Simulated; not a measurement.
# Ru2N4, PBE +U with spin-orbit coupling: a self-consistent calculation at fixed positions

Program: an electronic-structure code (development build), plane waves with its own PAW datasets. The cell is a known structure type with other elements put in, at an estimated volume. It was generated, and needn't be a real material.

## Input

Lengths are in Å, energies in eV and positions fractional. Keys for the starting density, mixing and convergence are left out.

```yaml
crystal:
  lattice:
    - [4.639942, 0.0, 0.0]
    - [0.0, 4.639942, 0.0]
    - [0.0, 0.0, 3.198686]
  atoms:
    - { symbol: Ru, position: [0.0, 0.0, 0.0], spin: 2, spin_axis: [0.0, 0.0, 1.0] }
    - { symbol: Ru, position: [0.5, 0.5, 0.5], spin: 2, spin_axis: [0.0, 0.0, 1.0] }
    - { symbol: "N", position: [0.31, 0.31, 0.0] }
    - { symbol: "N", position: [0.19, 0.81, 0.5] }
    - { symbol: "N", position: [0.69, 0.69, 0.0] }
    - { symbol: "N", position: [0.81, 0.19, 0.5] }
kpoints:
  mp_grid: { grid: [4, 4, 6], shift: [0.5, 0.5, 0.5] }
magnetization:
  noncollinear: true
  spin_orbit: true
scf:
  occupations: { method: fermi_dirac }
hamiltonian:
  pseudopotentials: { kind: paw_fr }
  xc: pbe
  hubbard:
    projectors: all-electron-ortho-atomic
    sites: [{ species: Ru, l: d, u_eff: 1.59 }]
basis:
  ecutwfc: 420
```

## Result

- Free energy: -13287.3929 eV per cell, -2214.5655 eV per atom (its zero depends on the PAW datasets)
- Energy extrapolated to zero smearing: -13287.3016 eV per cell
- Valence electrons: 52
- k-points at the start of the run: 9
- Spin: spinor wavefunctions, with every site's spin moment under 0.01 μB

Electrons near each atom are the smooth valence density's integral over a sphere (radii in Å: Ru 1.40, N 1.02). The spheres may overlap, only waves up to 11 Å⁻¹ are summed, and the values aren't ionic charges.

| Atom | Electrons |
|---|---|
| Ru 1 | 15.66 |
| Ru 2 | 15.66 |
| N 3 | 4.75 |
| N 4 | 4.75 |
| N 5 | 4.75 |
| N 6 | 4.75 |

Eigenvalues of the Hubbard occupation matrices (spin and orbital together):

- Ru 1 4d: 0.52 0.52 0.54 0.54 0.68 0.68 0.71 0.71 0.80 0.80
- Ru 2 4d: 0.52 0.52 0.54 0.54 0.68 0.68 0.71 0.71 0.80 0.80

Long-wave Fourier components of the smooth valence density, as its integral over the cell times exp(-iG·r), in electrons:

| h k l | d, Å | Re | Im |
|---|---|---|---|
| 1 1 0 | 3.281 | 22.4 | 0.00 |
| 1 -1 0 | 3.281 | 22.4 | 0.00 |
| 0 1 1 | 2.634 | 12.4 | 0.00 |
| 0 1 -1 | 2.634 | 12.4 | 0.00 |
| 1 0 1 | 2.634 | 12.4 | 0.00 |
| 1 0 -1 | 2.634 | 12.4 | 0.00 |
| 0 2 0 | 2.320 | 6.99 | 0.00 |
| 2 0 0 | 2.320 | 6.99 | 0.00 |
| 1 1 1 | 2.290 | -8.48 | 0.00 |
| 1 1 -1 | 2.290 | -8.48 | 0.00 |
| 1 -1 1 | 2.290 | 8.48 | 0.00 |
| 1 -1 -1 | 2.290 | 8.48 | 0.00 |
| 1 2 0 | 2.075 | 5.48 | 0.00 |
| 1 -2 0 | 2.075 | -5.48 | 0.00 |

This state isn't known to be the ground state.
